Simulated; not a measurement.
# Cu3Zn2Sn2S8, PBE: a self-consistent calculation at fixed positions

Program: an electronic-structure code (development build), plane waves with its own PAW datasets. The cell is a crystal's, with a point defect. It was generated, and needn't be a real material.

## Input

Lengths are in Å, energies in eV and positions fractional. Keys for the starting density, mixing and convergence are left out.

```yaml
crystal:
  lattice:
    - [-3.02479, 2.854721, 5.538173]
    - [5.339312, -0.152409, -0.279413]
    - [2.719973, 7.840455, -5.328364]
  atoms:
    - { symbol: Cu, position: [0.480175, 0.970934, 0.495414], spin: 1.0 }
    - { symbol: Cu, position: [0.099898, 0.245547, 0.617849], spin: 1.0 }
    - { symbol: Cu, position: [0.636481, 0.26525, 0.108293], spin: 1.0 }
    - { symbol: Zn, position: [0.365515, 0.755677, 0.853376], spin: 0.0 }
    - { symbol: Zn, position: [0.877726, 0.711914, 0.359168], spin: 0.0 }
    - { symbol: Sn, position: [0.201672, 0.462833, 0.263674], spin: 0.0 }
    - { symbol: Sn, position: [0.770336, 0.521484, 0.752776], spin: 0.0 }
    - { symbol: S, position: [0.317322, 0.891891, 0.071263], spin: 0.0 }
    - { symbol: S, position: [0.810715, 0.876981, 0.555688], spin: 0.0 }
    - { symbol: S, position: [0.427744, 0.115536, 0.691524], spin: 0.0 }
    - { symbol: S, position: [0.939894, 0.136871, 0.168568], spin: 0.0 }
    - { symbol: S, position: [0.055885, 0.379412, 0.796164], spin: 0.0 }
    - { symbol: S, position: [0.559987, 0.373411, 0.316528], spin: 0.0 }
    - { symbol: S, position: [0.159167, 0.602477, 0.426641], spin: 0.0 }
    - { symbol: S, position: [0.679782, 0.621786, 0.942538], spin: 0.0 }
kpoints:
  mp_grid: { grid: [3, 4, 2], shift: [0.5, 0.5, 0.5] }
magnetization:
  spin_polarized: true
scf:
  occupations: { method: fermi_dirac }
hamiltonian:
  pseudopotentials: { kind: paw }
  xc: pbe
basis:
  ecutwfc: 420
```

## Result

- Free energy: -45780.4844 eV per cell, -3052.0323 eV per atom (its zero depends on the PAW datasets)
- Energy extrapolated to zero smearing: -45780.3871 eV per cell
- Valence electrons: 157
- k-points at the start of the run: 12
- Spin: collinear, with every site's spin moment under 0.01 μB

Electrons near each atom are the smooth valence density's integral over a sphere (radii in Å: Cu 1.40, Zn 1.40, Sn 1.40, S 1.32). The spheres may overlap, only waves up to 11 Å⁻¹ are summed, and the values aren't ionic charges.

| Atom | Electrons |
|---|---|
| Cu 1 | 18.61 |
| Cu 2 | 18.95 |
| Cu 3 | 18.89 |
| Zn 4 | 11.67 |
| Zn 5 | 11.65 |
| Sn 6 | 12.91 |
| Sn 7 | 12.55 |
| S 8 | 5.38 |
| S 9 | 5.59 |
| S 10 | 5.59 |
| S 11 | 5.63 |
| S 12 | 5.51 |
| S 13 | 5.50 |
| S 14 | 5.87 |
| S 15 | 5.49 |

Long-wave Fourier components of the smooth valence density, as its integral over the cell times exp(-iG·r), in electrons:

| h k l | d, Å | Re | Im |
|---|---|---|---|
| 0 0 1 | 9.414 | -18.7 | 0.19 |
| 1 0 0 | 6.007 | -8.55 | 0.80 |
| 1 0 -1 | 5.322 | -16.7 | 7.54 |
| 1 -1 -1 | 4.960 | -0.22 | -17.7 |
| 1 -1 0 | 4.857 | -22.0 | -0.44 |
| 1 0 1 | 4.840 | -6.55 | 15.2 |
| 0 0 2 | 4.707 | -4.25 | -11.4 |
| 0 1 0 | 4.569 | -7.61 | -12.5 |
| 0 1 1 | 4.479 | -17.9 | -0.51 |
| 1 -1 -2 | 4.034 | -17.0 | 2.17 |
| 1 0 -2 | 3.908 | -24.1 | 4.57 |
| 1 -1 1 | 3.871 | -14.7 | -6.19 |
| 0 1 -1 | 3.820 | -11.1 | -6.25 |
| 0 1 2 | 3.668 | -14.6 | -8.44 |

This state isn't known to be the ground state.
